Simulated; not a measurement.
# Rh2TbGe2, ωPBEh: a self-consistent calculation at fixed positions

Program: an electronic-structure code (development build), plane waves with its own PAW datasets. The cell matches entry 1537995 of the Crystallography Open Database, at 1.045 times its volume per atom.

## Input

Lengths are in Å, energies in eV and positions fractional. Keys for the starting density, mixing and convergence are left out.

```yaml
crystal:
  lattice:
    - [-2.0874465, 2.0874465, 5.22622725]
    - [2.0874465, -2.0874465, 5.22622725]
    - [2.0874465, 2.0874465, -5.22622725]
  atoms:
    - { symbol: Rh, position: [0.75, 0.25, 0.5], spin: 0.7 }
    - { symbol: Rh, position: [0.25, 0.75, 0.5], spin: 0.7 }
    - { symbol: Tb, position: [0.0, 0.0, 0.0], spin: 4.2 }
    - { symbol: Ge, position: [0.38, 0.38, 0.0] }
    - { symbol: Ge, position: [0.62, 0.62, 0.0] }
  symmetry: { detect: false, time_reversal: true }
kpoints:
  mp_grid: { grid: [3, 3, 4], shift: [0, 0, 0] }
magnetization:
  spin_polarized: true
scf:
  occupations: { method: fermi_dirac }
hamiltonian:
  pseudopotentials: { kind: paw }
  xc: wpbeh
basis:
  ecutwfc: 420
```

## Result

The hybrid ran on the mesh above. Its free energy and density were then corrected to a 5×5×6 mesh, by adding the change that a PBE run showed between the two meshes.

- Free energy: -31340.1362 eV per cell, -6268.0272 eV per atom (its zero depends on the PAW datasets)
- Valence electrons: 81
- k-points at the start of the run: 19
- Spin: collinear
- Total spin moment of the cell: about 6.2 μB

Electrons near each atom are the smooth valence density's integral over a sphere (radii in Å: Rh 1.40, Tb 1.40, Ge 1.40). The spheres may overlap, only waves up to 11 Å⁻¹ are summed, and the values aren't ionic charges. The spin moments are the program's own, from other spheres that don't overlap.

| Atom | Electrons | Spin moment, μB |
|---|---|---|
| Rh 1 | 16.45 | -0.01 |
| Rh 2 | 16.45 | -0.01 |
| Tb 3 | 16.57 | 6.08 |
| Ge 4 | 13.32 | -0.01 |
| Ge 5 | 13.32 | -0.01 |

Long-wave Fourier components of the smooth valence density, as its integral over the cell times exp(-iG·r), in electrons:

| h k l | d, Å | Re | Im |
|---|---|---|---|
| 1 1 -1 | 5.226 | -11.9 | 0.00 |
| 0 1 0 | 3.877 | -2.45 | 0.00 |
| 0 1 -1 | 3.877 | -2.45 | 0.00 |
| 1 0 0 | 3.877 | -2.45 | 0.00 |
| 1 0 -1 | 3.877 | -2.45 | 0.00 |
| 0 0 1 | 2.952 | 9.16 | 0.00 |
| 1 -1 0 | 2.952 | 9.18 | 0.00 |
| 1 2 -2 | 2.675 | 21.8 | 0.00 |
| 1 2 -1 | 2.675 | 21.8 | 0.00 |
| 2 1 -1 | 2.675 | 21.8 | 0.00 |
| 2 1 -2 | 2.675 | 21.8 | 0.00 |
| 2 2 -2 | 2.613 | 11.2 | 0.00 |
| 0 2 -1 | 2.570 | 29.6 | 0.00 |
| 1 1 0 | 2.570 | 29.5 | 0.00 |

This state isn't known to be the ground state. A hybrid can settle in a wrong state on a partly filled d or f shell, so these values are doubtful.
